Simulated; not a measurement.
# SeO3H6, r2SCAN: a self-consistent calculation at fixed positions

Program: an electronic-structure code (development build), plane waves with its own PAW datasets. The system is an isolated atom, molecule or cluster in a periodic box.

## Input

Lengths are in Å, energies in eV and positions fractional. Keys for the starting density, mixing and convergence are left out.

```yaml
crystal:
  lattice:
    - [13.888367, 0.0, 0.0]
    - [0.0, 13.888367, 0.0]
    - [0.0, 0.0, 13.888367]
  atoms:
    - { symbol: Se, position: [0.5, 0.5, 0.5], spin: 2.0 }
    - { symbol: O, position: [0.619351789, 0.5, 0.549031722] }
    - { symbol: H, position: [0.636881721, 0.5, 0.616638626] }
    - { symbol: H, position: [0.679346037, 0.5, 0.513273053] }
    - { symbol: O, position: [0.440324105, 0.603361681, 0.549031722] }
    - { symbol: H, position: [0.431559139, 0.618543048, 0.616638626] }
    - { symbol: H, position: [0.410326982, 0.655318224, 0.513273053] }
    - { symbol: O, position: [0.440324105, 0.396638319, 0.549031722] }
    - { symbol: H, position: [0.431559139, 0.381456952, 0.616638626] }
    - { symbol: H, position: [0.410326982, 0.344681776, 0.513273053] }
kpoints:
  mp_grid: { grid: [1, 1, 1], shift: [0.0, 0.0, 0.0] }
magnetization:
  spin_polarized: true
scf:
  occupations: { method: cold, width: 0.127 }
hamiltonian:
  pseudopotentials: { kind: paw }
  xc: r2scan
basis:
  ecutwfc: 500
```

## Result

- Free energy: -7267.2610 eV per cell, -726.7261 eV per atom (its zero depends on the PAW datasets)
- Energy extrapolated to zero smearing: -7267.2610 eV per cell
- Valence electrons: 40
- k-points at the start of the run: 1
- Spin: collinear
- Total spin moment of the cell: about 2.0 μB

Electrons near each atom are the smooth valence density's integral over a sphere (radii in Å: Se 1.40, O 0.95, H 0.66). The spheres may overlap, only waves up to 11 Å⁻¹ are summed, and the values aren't ionic charges. The spin moments are the program's own, from other spheres that don't overlap.

| Atom | Electrons | Spin moment, μB |
|---|---|---|
| Se 1 | 16.28 | 0.21 |
| O 2 | 6.12 | 0.04 |
| H 3 | 1.03 | 0.02 |
| H 4 | 1.04 | 0.00 |
| O 5 | 6.12 | 0.04 |
| H 6 | 1.03 | 0.02 |
| H 7 | 1.04 | 0.00 |
| O 8 | 6.12 | 0.04 |
| H 9 | 1.03 | 0.02 |
| H 10 | 1.04 | 0.00 |

Long-wave Fourier components of the smooth valence density, as its integral over the cell times exp(-iG·r), in electrons:

| h k l | d, Å | Re | Im |
|---|---|---|---|
| 0 0 1 | 13.888 | -37.6 | 7.45 |
| 0 1 0 | 13.888 | -35.4 | 0.00 |
| 1 0 0 | 13.888 | -35.4 | -0.53 |
| 0 1 1 | 9.821 | 33.4 | -6.16 |
| 0 1 -1 | 9.821 | 33.4 | 6.16 |
| 1 0 1 | 9.821 | 33.5 | -5.68 |
| 1 0 -1 | 9.821 | 33.2 | 6.64 |
| 1 1 0 | 9.821 | 31.3 | -0.98 |
| 1 -1 0 | 9.821 | 31.3 | -0.98 |
| 1 1 1 | 8.018 | -29.4 | 5.92 |
| 1 1 -1 | 8.018 | -30.0 | -4.14 |
| 1 -1 1 | 8.018 | -29.4 | 5.92 |
| 1 -1 -1 | 8.018 | -30.0 | -4.14 |
| 0 0 2 | 6.944 | 31.4 | -12.7 |

This state isn't known to be the ground state.
